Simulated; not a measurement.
# VAl11N12, PBE +U: a self-consistent calculation at fixed positions

Program: an electronic-structure code (development build), plane waves with its own PAW datasets. The cell is a crystal's, with a point defect. It was generated, and needn't be a real material.

## Input

Lengths are in Å, energies in eV and positions fractional. Keys for the starting density, mixing and convergence are left out.

```yaml
crystal:
  lattice:
    - [0.0, 4.35057489, 4.35057489]
    - [4.35057489, 0.0, 4.35057489]
    - [6.52586234, 6.52586234, 0.0]
  atoms:
    - { symbol: V, position: [0.0, 0.0, 0.0], spin: 2.0 }
    - { symbol: Al, position: [0.0, 0.0, 0.333333333] }
    - { symbol: Al, position: [0.0, 0.0, 0.666666667] }
    - { symbol: Al, position: [0.0, 0.5, 0.0] }
    - { symbol: Al, position: [0.0, 0.5, 0.333333333] }
    - { symbol: Al, position: [0.0, 0.5, 0.666666667] }
    - { symbol: Al, position: [0.5, 0.0, 0.0] }
    - { symbol: Al, position: [0.5, 0.0, 0.333333333] }
    - { symbol: Al, position: [0.5, 0.0, 0.666666667] }
    - { symbol: Al, position: [0.5, 0.5, 0.0] }
    - { symbol: Al, position: [0.5, 0.5, 0.333333333] }
    - { symbol: Al, position: [0.5, 0.5, 0.666666667] }
    - { symbol: "N", position: [0.125, 0.125, 0.083333333] }
    - { symbol: "N", position: [0.125, 0.125, 0.416666667] }
    - { symbol: "N", position: [0.125, 0.125, 0.75] }
    - { symbol: "N", position: [0.125, 0.625, 0.083333333] }
    - { symbol: "N", position: [0.125, 0.625, 0.416666667] }
    - { symbol: "N", position: [0.125, 0.625, 0.75] }
    - { symbol: "N", position: [0.625, 0.125, 0.083333333] }
    - { symbol: "N", position: [0.625, 0.125, 0.416666667] }
    - { symbol: "N", position: [0.625, 0.125, 0.75] }
    - { symbol: "N", position: [0.625, 0.625, 0.083333333] }
    - { symbol: "N", position: [0.625, 0.625, 0.416666667] }
    - { symbol: "N", position: [0.625, 0.625, 0.75] }
kpoints:
  mp_grid: { grid: [4, 4, 3], shift: [0.5, 0.5, 0.5] }
magnetization:
  spin_polarized: true
scf:
  occupations: { method: fermi_dirac, width: 0.0345 }
hamiltonian:
  pseudopotentials: { kind: paw }
  xc: pbe
  hubbard:
    projectors: all-electron-ortho-atomic
    sites: [{ species: V, l: d, u_eff: 3.19 }]
basis:
  ecutwfc: 420
```

## Result

- Free energy: -13460.2294 eV per cell, -560.8429 eV per atom (its zero depends on the PAW datasets)
- Energy extrapolated to zero smearing: -13460.2294 eV per cell
- Valence electrons: 106
- k-points at the start of the run: 16
- Spin: collinear
- Total spin moment of the cell: about 2.0 μB

Electrons near each atom are the smooth valence density's integral over a sphere (radii in Å: V 1.40, Al 1.40, N 1.02). The spheres may overlap, only waves up to 11 Å⁻¹ are summed, and the values aren't ionic charges. The spin moments are the program's own, from other spheres that don't overlap.

| Atom | Electrons | Spin moment, μB |
|---|---|---|
| V 1 | 13.43 | 1.39 |
| Al 2 | 3.53 | 0.00 |
| Al 3 | 3.53 | 0.00 |
| Al 4 | 3.53 | 0.00 |
| Al 5 | 3.53 | 0.00 |
| Al 6 | 3.53 | 0.00 |
| Al 7 | 3.53 | 0.00 |
| Al 8 | 3.53 | 0.00 |
| Al 9 | 3.53 | 0.00 |
| Al 10 | 3.53 | 0.00 |
| Al 11 | 3.52 | 0.00 |
| Al 12 | 3.52 | 0.00 |
| N 13 | 5.21 | -0.01 |
| N 14 | 5.19 | 0.00 |
| N 15 | 5.21 | -0.01 |
| N 16 | 5.21 | -0.01 |
| N 17 | 5.19 | 0.00 |
| N 18 | 5.19 | 0.00 |
| N 19 | 5.21 | -0.01 |
| N 20 | 5.19 | 0.00 |
| N 21 | 5.19 | 0.00 |
| N 22 | 5.19 | 0.00 |
| N 23 | 5.19 | 0.00 |
| N 24 | 5.19 | 0.00 |

Eigenvalues of the Hubbard occupation matrices (spin up; spin down):

- V 1 3d: 0.26 0.26 0.26 0.98 0.98; 0.08 0.08 0.21 0.21 0.21

Long-wave Fourier components of the smooth valence density, as its integral over the cell times exp(-iG·r), in electrons:

| h k l | d, Å | Re | Im |
|---|---|---|---|
| 0 0 1 | 7.535 | 9.60 | -0.01 |
| 1 1 1 | 5.328 | 9.23 | 0.01 |
| 0 1 1 | 5.024 | 9.14 | 0.00 |
| 1 0 1 | 5.024 | 9.14 | 0.00 |
| 0 1 0 | 5.024 | 9.15 | -0.01 |
| 1 0 0 | 5.024 | 9.15 | -0.01 |
| 1 1 2 | 4.351 | 8.88 | 0.01 |
| 1 1 0 | 4.351 | 8.88 | 0.00 |
| 0 0 2 | 3.768 | 8.55 | -0.01 |
| 0 1 2 | 3.655 | 8.47 | 0.00 |
| 1 0 2 | 3.655 | 8.47 | 0.00 |
| 0 1 -1 | 3.655 | 8.47 | 0.00 |
| 1 0 -1 | 3.655 | 8.47 | 0.00 |
| 1 1 3 | 3.076 | 7.95 | 0.00 |

This state isn't known to be the ground state.
